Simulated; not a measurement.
# Mg16S15, PBE: a self-consistent calculation at fixed positions

Program: an electronic-structure code (development build), plane waves with its own PAW datasets. The cell is a crystal's, with a point defect. It was generated, and needn't be a real material.

## Input

Lengths are in Å, energies in eV and positions fractional. Keys for the starting density, mixing and convergence are left out.

```yaml
crystal:
  lattice:
    - [-5.20533741, 5.20533741, 5.20533741]
    - [5.20533741, -5.20533741, 5.20533741]
    - [5.20533741, 5.20533741, -5.20533741]
  atoms:
    - { symbol: Mg, position: [0.0, 0.0, 0.0], spin: 0.1667 }
    - { symbol: Mg, position: [0.0, 0.25, 0.75], spin: 0.1667 }
    - { symbol: Mg, position: [0.0, 0.5, 0.5] }
    - { symbol: Mg, position: [0.0, 0.75, 0.25] }
    - { symbol: Mg, position: [0.25, 0.0, 0.75], spin: 0.1667 }
    - { symbol: Mg, position: [0.25, 0.25, 0.5] }
    - { symbol: Mg, position: [0.25, 0.5, 0.25], spin: 0.1667 }
    - { symbol: Mg, position: [0.25, 0.75, 0.0] }
    - { symbol: Mg, position: [0.5, 0.0, 0.5] }
    - { symbol: Mg, position: [0.5, 0.25, 0.25], spin: 0.1667 }
    - { symbol: Mg, position: [0.5, 0.5, 0.0], spin: 0.1667 }
    - { symbol: Mg, position: [0.5, 0.75, 0.75] }
    - { symbol: Mg, position: [0.75, 0.0, 0.25] }
    - { symbol: Mg, position: [0.75, 0.25, 0.0] }
    - { symbol: Mg, position: [0.75, 0.5, 0.75] }
    - { symbol: Mg, position: [0.75, 0.75, 0.5] }
    - { symbol: S, position: [0.5, 0.5, 0.5] }
    - { symbol: S, position: [0.5, 0.75, 0.25] }
    - { symbol: S, position: [0.5, 0.0, 0.0] }
    - { symbol: S, position: [0.5, 0.25, 0.75] }
    - { symbol: S, position: [0.75, 0.5, 0.25] }
    - { symbol: S, position: [0.75, 0.75, 0.0] }
    - { symbol: S, position: [0.75, 0.0, 0.75] }
    - { symbol: S, position: [0.75, 0.25, 0.5] }
    - { symbol: S, position: [0.0, 0.5, 0.0] }
    - { symbol: S, position: [0.0, 0.75, 0.75] }
    - { symbol: S, position: [0.0, 0.0, 0.5] }
    - { symbol: S, position: [0.0, 0.25, 0.25] }
    - { symbol: S, position: [0.25, 0.5, 0.75] }
    - { symbol: S, position: [0.25, 0.75, 0.5] }
    - { symbol: S, position: [0.25, 0.0, 0.25] }
kpoints:
  mp_grid: { grid: [3, 3, 3], shift: [0.5, 0.5, 0.5] }
magnetization:
  spin_polarized: true
scf:
  occupations: { method: fermi_dirac, width: 0.045 }
hamiltonian:
  pseudopotentials: { kind: paw }
  xc: pbe
basis:
  ecutwfc: 420
total_charge: 1
```

## Result

- Free energy: -44361.5375 eV per cell, -1431.0173 eV per atom (its zero depends on the PAW datasets)
- Energy extrapolated to zero smearing: -44361.5374 eV per cell
- Valence electrons: 249
- k-points at the start of the run: 4
- Spin: collinear

Electrons near each atom are the smooth valence density's integral over a sphere (radii in Å: Mg 1.40, S 1.32). The spheres may overlap, only waves up to 11 Å⁻¹ are summed, and the values aren't ionic charges. The spin moments are the program's own, from other spheres that don't overlap.

| Atom | Electrons | Spin moment, μB |
|---|---|---|
| Mg 1 | 8.91 | 0.01 |
| Mg 2 | 8.91 | 0.01 |
| Mg 3 | 8.97 | 0.00 |
| Mg 4 | 8.97 | 0.00 |
| Mg 5 | 8.91 | 0.01 |
| Mg 6 | 8.98 | 0.00 |
| Mg 7 | 8.91 | 0.01 |
| Mg 8 | 8.98 | 0.00 |
| Mg 9 | 8.97 | 0.00 |
| Mg 10 | 8.91 | 0.01 |
| Mg 11 | 8.91 | 0.01 |
| Mg 12 | 8.97 | 0.00 |
| Mg 13 | 8.97 | 0.00 |
| Mg 14 | 8.98 | 0.00 |
| Mg 15 | 8.97 | 0.00 |
| Mg 16 | 8.98 | 0.00 |
| S 17 | 5.44 | 0.01 |
| S 18 | 5.44 | 0.01 |
| S 19 | 5.44 | 0.01 |
| S 20 | 5.44 | 0.01 |
| S 21 | 5.44 | 0.01 |
| S 22 | 5.45 | 0.01 |
| S 23 | 5.44 | 0.01 |
| S 24 | 5.45 | 0.01 |
| S 25 | 5.44 | 0.01 |
| S 26 | 5.44 | 0.01 |
| S 27 | 5.44 | 0.01 |
| S 28 | 5.44 | 0.01 |
| S 29 | 5.44 | 0.01 |
| S 30 | 5.45 | 0.01 |
| S 31 | 5.44 | 0.01 |

Long-wave Fourier components of the smooth valence density, as its integral over the cell times exp(-iG·r), in electrons:

| h k l | d, Å | Re | Im |
|---|---|---|---|
| 0 0 1 | 7.362 | -5.39 | 0.00 |
| 0 1 0 | 7.362 | 0.00 | 5.39 |
| 0 1 -1 | 7.362 | 0.00 | 5.39 |
| 1 0 0 | 7.362 | 0.00 | 5.39 |
| 1 0 -1 | 7.362 | 0.00 | 5.39 |
| 1 -1 0 | 7.362 | -5.39 | 0.00 |
| 1 1 -1 | 5.205 | 4.75 | 0.00 |
| 1 -1 1 | 5.205 | -4.75 | 0.00 |
| 1 -1 -1 | 5.205 | -4.75 | 0.00 |
| 0 1 1 | 4.250 | 0.00 | 4.18 |
| 0 1 -2 | 4.250 | 0.00 | 4.18 |
| 0 2 -1 | 4.250 | 4.18 | 0.00 |
| 1 0 1 | 4.250 | 0.00 | 4.18 |
| 1 0 -2 | 4.250 | 0.00 | 4.18 |

This state isn't known to be the ground state.
